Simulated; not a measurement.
# LuFe2O4, a composed functional: a self-consistent calculation at fixed positions

Program: an electronic-structure code (development build), plane waves with its own PAW datasets. The cell matches entry 9007824 of the Crystallography Open Database, at 0.993 times its volume per atom.

## Input

Lengths are in Å, energies in eV and positions fractional. Keys for the starting density, mixing and convergence are left out.

```yaml
crystal:
  lattice:
    - [1.71602973, 0.99075455, 8.40575264]
    - [-1.71602973, 0.99075455, 8.40575264]
    - [0.0, -1.98149912, 8.40575264]
  symmetry: { detect: false, time_reversal: true }
  atoms:
    - { symbol: Lu, position: [0.0, 0.0, 0.0] }
    - { symbol: Fe, position: [0.21518, 0.21518, 0.21518], spin: 4.0 }
    - { symbol: Fe, position: [0.78482, 0.78482, 0.78482], spin: 4.0 }
    - { symbol: O, position: [0.1281, 0.1281, 0.1281] }
    - { symbol: O, position: [0.8719, 0.8719, 0.8719] }
    - { symbol: O, position: [0.2926, 0.2926, 0.2926] }
    - { symbol: O, position: [0.7074, 0.7074, 0.7074] }
kpoints:
  mp_grid: { grid: [6, 6, 6], shift: [0.5, 0.5, 0.5] }
magnetization:
  spin_polarized: true
scf:
  occupations: { method: fermi_dirac }
  lower_state_search: standard
hamiltonian:
  pseudopotentials: { kind: paw }
  xc:
    exchange: { pbe: { weight: 1.0, kappa: 0.822, mu: 0.2205 } }
    correlation: { lyp: 1.0 }
basis:
  ecutwfc: 420
```

## Result

- Free energy: -25964.1309 eV per cell, -3709.1616 eV per atom (its zero depends on the PAW datasets)
- Energy extrapolated to zero smearing: -25964.0687 eV per cell
- Valence electrons: 81
- k-points at the start of the run: 108
- Spin: collinear
- Total spin moment of the cell: about 0.0 μB

Electrons near each atom are the smooth valence density's integral over a sphere (radii in Å: Lu 1.40, Fe 1.40, O 0.95). The spheres may overlap, only waves up to 11 Å⁻¹ are summed, and the values aren't ionic charges. The spin moments are the program's own, from other spheres that don't overlap.

| Atom | Electrons | Spin moment, μB |
|---|---|---|
| Lu 1 | 23.12 | 0.00 |
| Fe 2 | 15.73 | 3.44 |
| Fe 3 | 15.73 | -3.44 |
| O 4 | 5.71 | -0.25 |
| O 5 | 5.71 | 0.25 |
| O 6 | 5.78 | 0.10 |
| O 7 | 5.78 | -0.10 |

Long-wave Fourier components of the smooth valence density, as its integral over the cell times exp(-iG·r), in electrons:

| h k l | d, Å | Re | Im |
|---|---|---|---|
| 1 1 1 | 8.406 | 4.73 | 0.00 |
| 2 2 2 | 4.203 | 15.0 | 0.00 |
| 0 0 1 | 2.952 | 25.7 | 0.00 |
| 1 0 0 | 2.952 | 25.7 | 0.00 |
| 0 1 0 | 2.952 | 25.7 | 0.00 |
| 1 1 0 | 2.893 | -11.2 | 0.00 |
| 1 0 1 | 2.893 | -11.2 | 0.00 |
| 0 1 1 | 2.893 | -11.2 | 0.00 |
| 3 3 3 | 2.802 | 35.8 | 0.00 |
| 1 1 2 | 2.688 | 25.4 | 0.00 |
| 1 2 1 | 2.688 | 25.4 | 0.00 |
| 2 1 1 | 2.688 | 25.4 | 0.00 |
| 2 2 1 | 2.561 | 20.8 | 0.00 |
| 2 1 2 | 2.561 | 20.8 | 0.00 |

This state isn't known to be the ground state.
